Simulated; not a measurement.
# Tb2S4Na2, r2SCAN with spin-orbit coupling: a self-consistent calculation at fixed positions

Program: an electronic-structure code (development build), plane waves with its own PAW datasets. The cell is a known structure type with other elements put in, at an estimated volume. It was generated, and needn't be a real material.

## Input

Lengths are in Å, energies in eV and positions fractional. Keys for the starting density, mixing and convergence are left out.

```yaml
crystal:
  lattice:
    - [4.026953, -2.324962, 6.665835]
    - [-2.013477, 3.487448, 0.0]
    - [4.026953, 2.324962, -6.665835]
  atoms:
    - { symbol: Tb, position: [0.0, 0.0, 0.0], spin: 6, spin_axis: [0.49548, 0.28606, -0.82016] }
    - { symbol: Tb, position: [0.5, 0.0, 0.5], spin: -6, spin_axis: [0.49548, 0.28606, -0.82016] }
    - { symbol: S, position: [0.018, 0.518, 0.241] }
    - { symbol: S, position: [0.518, 0.518, 0.741] }
    - { symbol: S, position: [0.482, 0.482, 0.259] }
    - { symbol: S, position: [0.982, 0.482, 0.759] }
    - { symbol: Na, position: [0.0, 0.0, 0.5] }
    - { symbol: Na, position: [0.5, 0.0, 0.0] }
kpoints:
  mp_grid: { grid: [3, 6, 3], shift: [0.5, 0.0, 0.0] }
magnetization:
  noncollinear: true
  spin_orbit: true
scf:
  occupations: { method: methfessel_paxton, width: 0.0202 }
hamiltonian:
  pseudopotentials: { kind: paw_fr }
  xc: r2scan
basis:
  ecutwfc: 500
```

## Result

- Free energy: -26490.8828 eV per cell, -3311.3604 eV per atom (its zero depends on the PAW datasets)
- Energy extrapolated to zero smearing: -26490.8828 eV per cell
- Valence electrons: 80
- k-points at the start of the run: 28
- Spin: spinor wavefunctions
- Total spin moment of the cell: about (0.0, 0.0, 0.0) μB

Electrons near each atom are the smooth valence density's integral over a sphere (radii in Å: Tb 1.40, S 1.32, Na 1.40). The spheres may overlap, only waves up to 11 Å⁻¹ are summed, and the values aren't ionic charges. The spin moments are the program's own, under a smooth weight round each atom that overlaps its neighbours', so an atom can show some of a neighbour's spin and they needn't add up to the total.

| Atom | Electrons | Spin moment (x, y, z), μB |
|---|---|---|
| Tb 1 | 16.66 | 2.83, 1.64, -4.69 |
| Tb 2 | 16.66 | -2.83, -1.64, 4.69 |
| S 3 | 5.42 | 0.00, 0.00, 0.00 |
| S 4 | 5.42 | 0.00, 0.00, 0.00 |
| S 5 | 5.42 | 0.00, 0.00, 0.00 |
| S 6 | 5.42 | 0.00, 0.00, 0.00 |
| Na 7 | 8.22 | 0.00, 0.00, 0.00 |
| Na 8 | 8.22 | 0.00, 0.00, 0.00 |

Long-wave Fourier components of the smooth valence density, as its integral over the cell times exp(-iG·r), in electrons:

| h k l | d, Å | Re | Im |
|---|---|---|---|
| 1 0 -1 | 6.666 | 20.3 | 0.00 |
| 1 -1 -1 | 3.436 | 10.4 | 0.00 |
| 1 -1 1 | 3.436 | 10.4 | 0.00 |
| 1 0 1 | 3.436 | 10.4 | 0.00 |
| 2 0 -2 | 3.333 | 26.7 | 0.00 |
| 0 1 0 | 3.293 | 25.8 | 0.00 |
| 2 -1 0 | 3.293 | 25.8 | 0.00 |
| 0 0 2 | 3.293 | 25.8 | 0.00 |
| 2 -1 -2 | 2.860 | 44.8 | 0.00 |
| 0 1 -2 | 2.860 | 44.8 | 0.00 |
| 2 0 0 | 2.860 | 44.8 | 0.00 |
| 1 1 -1 | 2.628 | 5.66 | 0.00 |
| 3 -1 -1 | 2.628 | 5.66 | 0.00 |
| 1 0 -3 | 2.628 | 5.66 | 0.00 |

This state isn't known to be the ground state. An open f shell has many self-consistent states, and a run often ends in a higher one.
